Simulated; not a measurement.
# Nd10Si6, a composed functional +U: a self-consistent calculation at fixed positions

Program: an electronic-structure code (development build), plane waves with its own PAW datasets. The cell is a known structure type with other elements put in, at an estimated volume. It was generated, and needn't be a real material.

## Input

Lengths are in Å, energies in eV and positions fractional. Keys for the starting density, mixing and convergence are left out.

```yaml
crystal:
  lattice:
    - [4.267549, 7.391611, 0.0]
    - [-4.267549, 7.391611, 0.0]
    - [0.0, 0.0, 6.467462]
  atoms:
    - { symbol: Nd, position: [0.3333, 0.3334, 0.0] }
    - { symbol: Nd, position: [0.6666, 0.6667, 0.5] }
    - { symbol: Nd, position: [0.6667, 0.6666, 0.0] }
    - { symbol: Nd, position: [0.3334, 0.3333, 0.5] }
    - { symbol: Si, position: [0.6047, 0.3953, 0.25] }
    - { symbol: Si, position: [0.6047, 0.0, 0.75] }
    - { symbol: Si, position: [0.0, 0.6047, 0.25] }
    - { symbol: Si, position: [0.3953, 0.6047, 0.75] }
    - { symbol: Si, position: [0.3953, 0.0, 0.25] }
    - { symbol: Si, position: [0.0, 0.3953, 0.75] }
    - { symbol: Nd, position: [0.2415, 0.7585, 0.25] }
    - { symbol: Nd, position: [0.2415, 0.0, 0.75] }
    - { symbol: Nd, position: [0.0, 0.2415, 0.25] }
    - { symbol: Nd, position: [0.7585, 0.2415, 0.75] }
    - { symbol: Nd, position: [0.7585, 0.0, 0.25] }
    - { symbol: Nd, position: [0.0, 0.7585, 0.75] }
kpoints:
  mp_grid: { grid: [3, 3, 3], shift: [0.0, 0.0, 0.5] }
magnetization:
  spin_polarized: false
scf:
  occupations: { method: fermi_dirac, width: 0.0821 }
hamiltonian:
  pseudopotentials: { kind: paw }
  xc: { exchange: r2scan, correlation: pbe }
  hubbard:
    projectors: all-electron-ortho-atomic
    sites: [{ species: Nd, l: f, u_eff: 6.89 }]
basis:
  ecutwfc: 500
```

## Result

- Free energy: -77236.6753 eV per cell, -4827.2922 eV per atom (its zero depends on the PAW datasets)
- Energy extrapolated to zero smearing: -77236.3165 eV per cell
- Valence electrons: 164
- k-points at the start of the run: 14 (the crystal's symmetry wasn't imposed)
- Spin: not polarised

Electrons near each atom are the smooth valence density's integral over a sphere (radii in Å: Nd 1.40, Si 1.40). The spheres may overlap, only waves up to 11 Å⁻¹ are summed, and the values aren't ionic charges.

| Atom | Electrons |
|---|---|
| Nd 1 | 11.66 |
| Nd 2 | 11.66 |
| Nd 3 | 11.66 |
| Nd 4 | 11.66 |
| Si 5 | 3.40 |
| Si 6 | 3.40 |
| Si 7 | 3.40 |
| Si 8 | 3.40 |
| Si 9 | 3.40 |
| Si 10 | 3.40 |
| Nd 11 | 11.61 |
| Nd 12 | 11.61 |
| Nd 13 | 11.61 |
| Nd 14 | 11.61 |
| Nd 15 | 11.61 |
| Nd 16 | 11.61 |

Eigenvalues of the Hubbard occupation matrices (for one spin):

- Nd 1 4f: 0.00 0.00 0.00 0.01 0.01 0.71 0.99
- Nd 2 4f: 0.00 0.00 0.00 0.01 0.01 0.71 0.99
- Nd 3 4f: 0.00 0.00 0.00 0.01 0.01 0.71 0.99
- Nd 4 4f: 0.00 0.00 0.00 0.01 0.01 0.71 0.99
- Nd 11 4f: 0.00 0.00 0.00 0.00 0.00 0.74 0.99
- Nd 12 4f: 0.00 0.00 0.00 0.00 0.00 0.75 0.99
- Nd 13 4f: 0.00 0.00 0.00 0.00 0.00 0.74 0.99
- Nd 14 4f: 0.00 0.00 0.00 0.00 0.00 0.75 0.99
- Nd 15 4f: 0.00 0.00 0.00 0.00 0.00 0.74 0.99
- Nd 16 4f: 0.00 0.00 0.00 0.00 0.00 0.75 0.99

Long-wave Fourier components of the smooth valence density, as its integral over the cell times exp(-iG·r), in electrons:

| h k l | d, Å | Re | Im |
|---|---|---|---|
| 0 1 0 | 7.392 | -1.36 | 0.00 |
| 1 0 0 | 7.392 | -1.36 | 0.00 |
| 1 1 0 | 7.392 | -1.34 | 0.00 |
| 1 -1 0 | 4.268 | 14.5 | 0.00 |
| 1 2 0 | 4.268 | 14.5 | 0.00 |
| 2 1 0 | 4.268 | 14.5 | 0.00 |
| 0 2 0 | 3.696 | -27.3 | 0.00 |
| 2 0 0 | 3.696 | -27.3 | 0.00 |
| 2 2 0 | 3.696 | -27.3 | 0.00 |
| 1 -1 1 | 3.562 | 22.4 | 0.00 |
| 1 -1 -1 | 3.562 | -22.4 | 0.00 |
| 1 2 1 | 3.562 | 22.4 | 0.01 |
| 1 2 -1 | 3.562 | -22.4 | 0.01 |
| 2 1 1 | 3.562 | -22.4 | 0.01 |

A later search on this cell and these settings reached a state 5.6 meV per atom lower, so the state above isn't the ground state.
